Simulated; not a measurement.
# Pd4Ge4, revPBE with spin-orbit coupling: a self-consistent calculation at fixed positions

Program: an electronic-structure code (development build), plane waves with its own PAW datasets. The cell is a known structure type with other elements put in, at an estimated volume. It was generated, and needn't be a real material.

## Input

Lengths are in Å, energies in eV and positions fractional. Keys for the starting density, mixing and convergence are left out.

```yaml
crystal:
  lattice:
    - [6.00455, 0.0, 0.0]
    - [0.0, 5.65343, 0.0]
    - [0.0, 0.0, 3.650269]
  atoms:
    - { symbol: Pd, position: [0.195, 0.01, 0.25] }
    - { symbol: Pd, position: [0.805, 0.99, 0.75] }
    - { symbol: Pd, position: [0.695, 0.49, 0.75] }
    - { symbol: Pd, position: [0.305, 0.51, 0.25] }
    - { symbol: Ge, position: [0.59, 0.195, 0.25] }
    - { symbol: Ge, position: [0.41, 0.805, 0.75] }
    - { symbol: Ge, position: [0.09, 0.305, 0.75] }
    - { symbol: Ge, position: [0.91, 0.695, 0.25] }
kpoints:
  mp_grid: { grid: [3, 3, 5], shift: [0.5, 0.5, 0.0] }
magnetization:
  noncollinear: true
  spin_orbit: true
scf:
  occupations: { method: methfessel_paxton, width: 0.0178 }
hamiltonian:
  pseudopotentials: { kind: paw_fr }
  xc: revpbe
basis:
  ecutwfc: 420
```

## Result

- Free energy: -45121.2289 eV per cell, -5640.1536 eV per atom (its zero depends on the PAW datasets)
- Energy extrapolated to zero smearing: -45121.2289 eV per cell
- Valence electrons: 128
- k-points at the start of the run: 12
- Spin: spinor wavefunctions, with every site's spin moment under 0.01 μB

Electrons near each atom are the smooth valence density's integral over a sphere (radii in Å: Pd 1.40, Ge 1.40). The spheres may overlap, only waves up to 11 Å⁻¹ are summed, and the values aren't ionic charges.

| Atom | Electrons |
|---|---|
| Pd 1 | 17.64 |
| Pd 2 | 17.64 |
| Pd 3 | 17.64 |
| Pd 4 | 17.64 |
| Ge 5 | 13.17 |
| Ge 6 | 13.17 |
| Ge 7 | 13.17 |
| Ge 8 | 13.17 |

Long-wave Fourier components of the smooth valence density, as its integral over the cell times exp(-iG·r), in electrons:

| h k l | d, Å | Re | Im |
|---|---|---|---|
| 1 1 0 | 4.116 | 6.26 | 0.00 |
| 1 -1 0 | 4.116 | 6.26 | 0.00 |
| 1 0 1 | 3.119 | -24.0 | 0.00 |
| 1 0 -1 | 3.119 | 24.0 | 0.00 |
| 2 0 0 | 3.002 | -19.5 | 0.00 |
| 0 2 0 | 2.827 | 15.3 | 0.00 |
| 1 1 1 | 2.731 | 28.0 | 0.00 |
| 1 1 -1 | 2.731 | -28.0 | 0.00 |
| 1 -1 1 | 2.731 | -28.0 | 0.00 |
| 1 -1 -1 | 2.731 | 28.0 | 0.00 |
| 2 1 0 | 2.652 | -32.1 | 0.00 |
| 2 -1 0 | 2.652 | 32.1 | 0.00 |
| 1 2 0 | 2.558 | 7.22 | 0.00 |
| 1 -2 0 | 2.558 | -7.22 | 0.00 |

This state isn't known to be the ground state.
